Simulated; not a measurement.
# BaHgBr5La2O2, a composed functional: a self-consistent calculation at fixed positions

Program: an electronic-structure code (development build), plane waves with its own PAW datasets. The cell is a stack of two films. It was generated, and needn't be a real material.

## Input

Lengths are in Å, energies in eV and positions fractional. Keys for the starting density, mixing and convergence are left out.

```yaml
crystal:
  lattice:
    - [6.66139, -0.045292, 0.062762]
    - [0.040081, -5.880888, 0.01523]
    - [0.087711, -0.024051, 9.01543]
  atoms:
    - { symbol: Ba, position: [0.081084, 0.584818, 0.135345] }
    - { symbol: Hg, position: [0.573298, 0.100094, 0.398952] }
    - { symbol: Br, position: [0.561844, 0.599929, 0.392288] }
    - { symbol: Br, position: [0.091134, 0.111075, 0.4074] }
    - { symbol: Br, position: [0.575072, 0.107332, 0.131944] }
    - { symbol: La, position: [0.168883, 0.750854, 0.683697] }
    - { symbol: La, position: [0.826913, 0.256898, 0.673614] }
    - { symbol: O, position: [0.995345, 0.509148, 0.849778] }
    - { symbol: O, position: [0.996502, 0.010422, 0.860939] }
    - { symbol: Br, position: [0.62598, 0.752304, 0.676392] }
    - { symbol: Br, position: [0.353771, 0.245451, 0.665055] }
kpoints:
  mp_grid: { grid: [3, 3, 2], shift: [0.5, 0.5, 0.5] }
magnetization:
  spin_polarized: false
scf:
  occupations: { method: cold, width: 0.0435 }
  lower_state_search: "off"
hamiltonian:
  pseudopotentials: { kind: paw }
  xc:
    exchange: { pbe: { weight: 1.0, kappa: 1.001, mu: 0.2138 } }
    correlation: pbe
basis:
  ecutwfc: 420
```

## Result

- Free energy: -47311.4854 eV per cell, -4301.0441 eV per atom (its zero depends on the PAW datasets)
- Energy extrapolated to zero smearing: -47311.4854 eV per cell
- Valence electrons: 99
- k-points at the start of the run: 9
- Spin: not polarised

Electrons near each atom are the smooth valence density's integral over a sphere (radii in Å: Ba 1.40, Hg 1.40, Br 1.40, La 1.40, O 0.95). The spheres may overlap, only waves up to 11 Å⁻¹ are summed, and the values aren't ionic charges.

| Atom | Electrons |
|---|---|
| Ba 1 | 7.25 |
| Hg 2 | 18.66 |
| Br 3 | 6.11 |
| Br 4 | 6.11 |
| Br 5 | 6.16 |
| La 6 | 8.20 |
| La 7 | 8.16 |
| O 8 | 5.56 |
| O 9 | 5.47 |
| Br 10 | 6.17 |
| Br 11 | 6.15 |

Long-wave Fourier components of the smooth valence density, as its integral over the cell times exp(-iG·r), in electrons:

| h k l | d, Å | Re | Im |
|---|---|---|---|
| 0 0 1 | 9.014 | -22.4 | 8.06 |
| 1 0 0 | 6.660 | -3.42 | 6.16 |
| 0 1 0 | 5.880 | 12.4 | -10.7 |
| 1 0 1 | 5.406 | 24.2 | 12.9 |
| 1 0 -1 | 5.308 | 16.6 | -23.7 |
| 0 1 1 | 4.936 | -17.4 | 2.18 |
| 0 1 -1 | 4.914 | -5.19 | 15.5 |
| 0 0 2 | 4.507 | -9.65 | 6.38 |
| 1 1 0 | 4.438 | -4.20 | 14.0 |
| 1 -1 0 | 4.379 | -20.7 | -1.95 |
| 1 1 1 | 4.008 | 8.81 | 9.58 |
| 1 1 -1 | 3.956 | -11.4 | -7.03 |
| 1 -1 1 | 3.952 | -0.41 | 6.85 |
| 1 -1 -1 | 3.925 | 2.08 | -6.68 |

This state isn't known to be the ground state.
